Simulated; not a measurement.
# Mo2Ta2N2, a composed functional: a self-consistent calculation at fixed positions

Program: an electronic-structure code (development build), plane waves with its own PAW datasets. The cell is strained, with displaced atoms. It was generated, and needn't be a real material.

## Input

Lengths are in Å, energies in eV and positions fractional. Keys for the starting density, mixing and convergence are left out.

```yaml
crystal:
  lattice:
    - [3.234032, -0.048514, -0.060749]
    - [-0.048514, 3.057579, 0.010005]
    - [-0.153796, 0.025328, 7.737754]
  atoms:
    - { symbol: Mo, position: [0.04277, 0.518994, 0.897977] }
    - { symbol: Mo, position: [0.549755, 0.042126, 0.122097] }
    - { symbol: Ta, position: [0.015953, 0.552812, 0.312694] }
    - { symbol: Ta, position: [0.52506, 0.100356, 0.63462] }
    - { symbol: "N", position: [0.060055, 0.512183, 0.621916] }
    - { symbol: "N", position: [0.466765, 0.054689, 0.371395] }
kpoints:
  mp_grid: { grid: [6, 6, 3], shift: [0.0, 0.0, 0.0] }
magnetization:
  spin_polarized: false
scf:
  occupations: { method: gaussian, width: 0.0452 }
  lower_state_search: "off"
hamiltonian:
  pseudopotentials: { kind: paw }
  xc:
    exchange: { pbe: { weight: 1.0, kappa: 0.885, mu: 0.1145 } }
    correlation: { pbe: { weight: 1.0, beta: 0.0479 } }
basis:
  ecutwfc: 420
```

## Result

- Free energy: -30124.1364 eV per cell, -5020.6894 eV per atom (its zero depends on the PAW datasets)
- Energy extrapolated to zero smearing: -30124.1356 eV per cell
- Valence electrons: 64
- k-points at the start of the run: 56
- Spin: not polarised

Electrons near each atom are the smooth valence density's integral over a sphere (radii in Å: Mo 1.40, Ta 1.40, N 1.02). The spheres may overlap, only waves up to 11 Å⁻¹ are summed, and the values aren't ionic charges.

| Atom | Electrons |
|---|---|
| Mo 1 | 12.70 |
| Mo 2 | 13.27 |
| Ta 3 | 11.66 |
| Ta 4 | 11.65 |
| N 5 | 5.07 |
| N 6 | 5.19 |

Long-wave Fourier components of the smooth valence density, as its integral over the cell times exp(-iG·r), in electrons:

| h k l | d, Å | Re | Im |
|---|---|---|---|
| 0 0 1 | 7.733 | 0.66 | -3.38 |
| 0 0 2 | 3.867 | -3.90 | -2.84 |
| 1 0 0 | 3.231 | -0.05 | -1.30 |
| 0 1 0 | 3.057 | -1.31 | -3.84 |
| 1 0 -1 | 3.023 | 0.62 | -2.06 |
| 1 0 1 | 2.941 | 4.23 | 4.19 |
| 0 1 1 | 2.848 | 0.28 | -2.94 |
| 0 1 -1 | 2.837 | -3.36 | 6.03 |
| 0 0 3 | 2.578 | 6.70 | 6.63 |
| 1 0 -2 | 2.528 | -5.60 | -15.2 |
| 1 0 2 | 2.434 | 2.79 | 13.9 |
| 0 1 2 | 2.405 | -3.95 | -13.6 |
| 0 1 -2 | 2.391 | 6.06 | 12.3 |
| 1 -1 0 | 2.255 | -23.2 | -2.55 |

This state isn't known to be the ground state.
